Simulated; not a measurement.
# Be8B2, PBE: a self-consistent calculation at fixed positions

Program: an electronic-structure code (development build), plane waves with its own PAW datasets. The cell is strained, with displaced atoms. It was generated, and needn't be a real material.

## Input

Lengths are in Å, energies in eV and positions fractional. Keys for the starting density, mixing and convergence are left out.

```yaml
crystal:
  lattice:
    - [3.303627, 0.050922, 0.033426]
    - [0.050922, 3.442757, 0.063205]
    - [0.069947, 0.132264, 6.76288]
  atoms:
    - { symbol: Be, position: [0.018617, 0.054776, 0.99993] }
    - { symbol: Be, position: [0.517877, 0.486409, 0.011034] }
    - { symbol: Be, position: [0.017125, 0.49259, 0.491391] }
    - { symbol: Be, position: [0.46639, 0.999653, 0.515242] }
    - { symbol: B, position: [0.975686, 0.473418, 0.161806] }
    - { symbol: B, position: [0.483409, 0.015498, 0.833414] }
    - { symbol: Be, position: [0.990182, 0.00279, 0.312891] }
    - { symbol: Be, position: [0.494522, 0.478652, 0.291137] }
    - { symbol: Be, position: [0.473394, 0.515219, 0.68791] }
    - { symbol: Be, position: [0.010688, 0.00948, 0.705073] }
kpoints:
  mp_grid: { grid: [5, 5, 3], shift: [0.5, 0.5, 0.5] }
magnetization:
  spin_polarized: false
scf:
  occupations: { method: fermi_dirac, width: 0.0356 }
  lower_state_search: "off"
hamiltonian:
  pseudopotentials: { kind: paw }
  xc: pbe
basis:
  ecutwfc: 420
```

## Result

- Free energy: -1052.8694 eV per cell, -105.2869 eV per atom (its zero depends on the PAW datasets)
- Energy extrapolated to zero smearing: -1052.8639 eV per cell
- Valence electrons: 22
- k-points at the start of the run: 38
- Spin: not polarised

Electrons near each atom are the smooth valence density's integral over a sphere (radii in Å: Be 1.31, B 1.15). The spheres may overlap, only waves up to 11 Å⁻¹ are summed, and the values aren't ionic charges.

| Atom | Electrons |
|---|---|
| Be 1 | 2.64 |
| Be 2 | 2.64 |
| Be 3 | 2.56 |
| Be 4 | 2.61 |
| B 5 | 3.29 |
| B 6 | 3.20 |
| Be 7 | 2.56 |
| Be 8 | 2.76 |
| Be 9 | 2.58 |
| Be 10 | 2.78 |

Long-wave Fourier components of the smooth valence density, as its integral over the cell times exp(-iG·r), in electrons:

| h k l | d, Å | Re | Im |
|---|---|---|---|
| 0 0 1 | 6.758 | 0.61 | 0.00 |
| 0 1 0 | 3.440 | -0.03 | -1.01 |
| 0 0 2 | 3.379 | -0.91 | -0.28 |
| 1 0 0 | 3.302 | 0.02 | -0.39 |
| 0 1 1 | 3.113 | -0.36 | 2.44 |
| 0 1 -1 | 3.020 | 0.13 | -3.25 |
| 1 0 1 | 2.990 | 0.56 | -2.10 |
| 1 0 -1 | 2.944 | -0.53 | 2.74 |
| 0 1 2 | 2.457 | -0.11 | 1.94 |
| 1 1 0 | 2.418 | -0.70 | -0.58 |
| 1 0 2 | 2.385 | 0.25 | -1.47 |
| 0 1 -2 | 2.367 | -0.03 | -1.72 |
| 1 -1 0 | 2.348 | -0.71 | -0.14 |
| 1 0 -2 | 2.339 | -0.11 | 1.19 |

This state isn't known to be the ground state.
